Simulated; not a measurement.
# Te2Rh2O2, PBEsol with spin-orbit coupling: a self-consistent calculation at fixed positions

Program: an electronic-structure code (development build), plane waves with its own PAW datasets. The cell is a known structure type with other elements put in, then strained and with its atoms displaced. It was generated, and needn't be a real material.

## Input

Lengths are in Å, energies in eV and positions fractional. Keys for the starting density, mixing and convergence are left out.

```yaml
crystal:
  lattice:
    - [3.750345, 0.09072, -0.053762]
    - [0.09072, 3.802074, 0.06371]
    - [-0.100516, 0.119115, 7.062262]
  atoms:
    - { symbol: Te, position: [0.009702, 0.501492, 0.633053] }
    - { symbol: Te, position: [0.503111, 0.993264, 0.365282] }
    - { symbol: Rh, position: [0.000824, 0.514399, 0.171544], spin: 1, spin_axis: [-0.01423, 0.01686, 0.99976] }
    - { symbol: Rh, position: [0.499184, 0.995715, 0.839841], spin: 1, spin_axis: [-0.01423, 0.01686, 0.99976] }
    - { symbol: O, position: [0.005956, 0.996141, 0.001489] }
    - { symbol: O, position: [0.4933, 0.50084, 0.998366] }
kpoints:
  mp_grid: { grid: [5, 5, 3], shift: [0.0, 0.0, 0.0] }
magnetization:
  noncollinear: true
  spin_orbit: true
scf:
  occupations: { method: fermi_dirac, width: 0.0449 }
hamiltonian:
  pseudopotentials: { kind: paw_fr }
  xc: pbesol
basis:
  ecutwfc: 420
```

## Result

- Free energy: -27605.5299 eV per cell, -4600.9216 eV per atom (its zero depends on the PAW datasets)
- Energy extrapolated to zero smearing: -27605.5130 eV per cell
- Valence electrons: 78
- k-points at the start of the run: 75
- Spin: spinor wavefunctions, with every site's spin moment under 0.01 μB

Electrons near each atom are the smooth valence density's integral over a sphere (radii in Å: Te 1.40, Rh 1.40, O 0.95). The spheres may overlap, only waves up to 11 Å⁻¹ are summed, and the values aren't ionic charges.

| Atom | Electrons |
|---|---|
| Te 1 | 13.94 |
| Te 2 | 13.95 |
| Rh 3 | 15.98 |
| Rh 4 | 16.01 |
| O 5 | 5.46 |
| O 6 | 5.46 |

Long-wave Fourier components of the smooth valence density, as its integral over the cell times exp(-iG·r), in electrons:

| h k l | d, Å | Re | Im |
|---|---|---|---|
| 0 0 1 | 7.057 | 7.98 | -0.66 |
| 0 1 0 | 3.797 | 0.03 | 2.18 |
| 1 0 0 | 3.746 | -0.01 | -0.98 |
| 0 0 2 | 3.529 | -4.59 | 0.81 |
| 0 1 1 | 3.393 | 1.75 | 5.12 |
| 1 0 -1 | 3.350 | -1.39 | 4.76 |
| 0 1 -1 | 3.296 | -0.10 | -4.20 |
| 1 0 1 | 3.269 | -0.16 | -4.99 |
| 1 1 0 | 2.734 | -28.5 | 1.13 |
| 0 1 2 | 2.631 | 1.20 | 31.9 |
| 1 0 -2 | 2.607 | -0.35 | 32.3 |
| 1 -1 0 | 2.604 | -27.1 | 0.26 |
| 1 1 1 | 2.552 | 9.67 | 0.45 |
| 1 1 -1 | 2.547 | 8.69 | -0.28 |

This state isn't known to be the ground state.
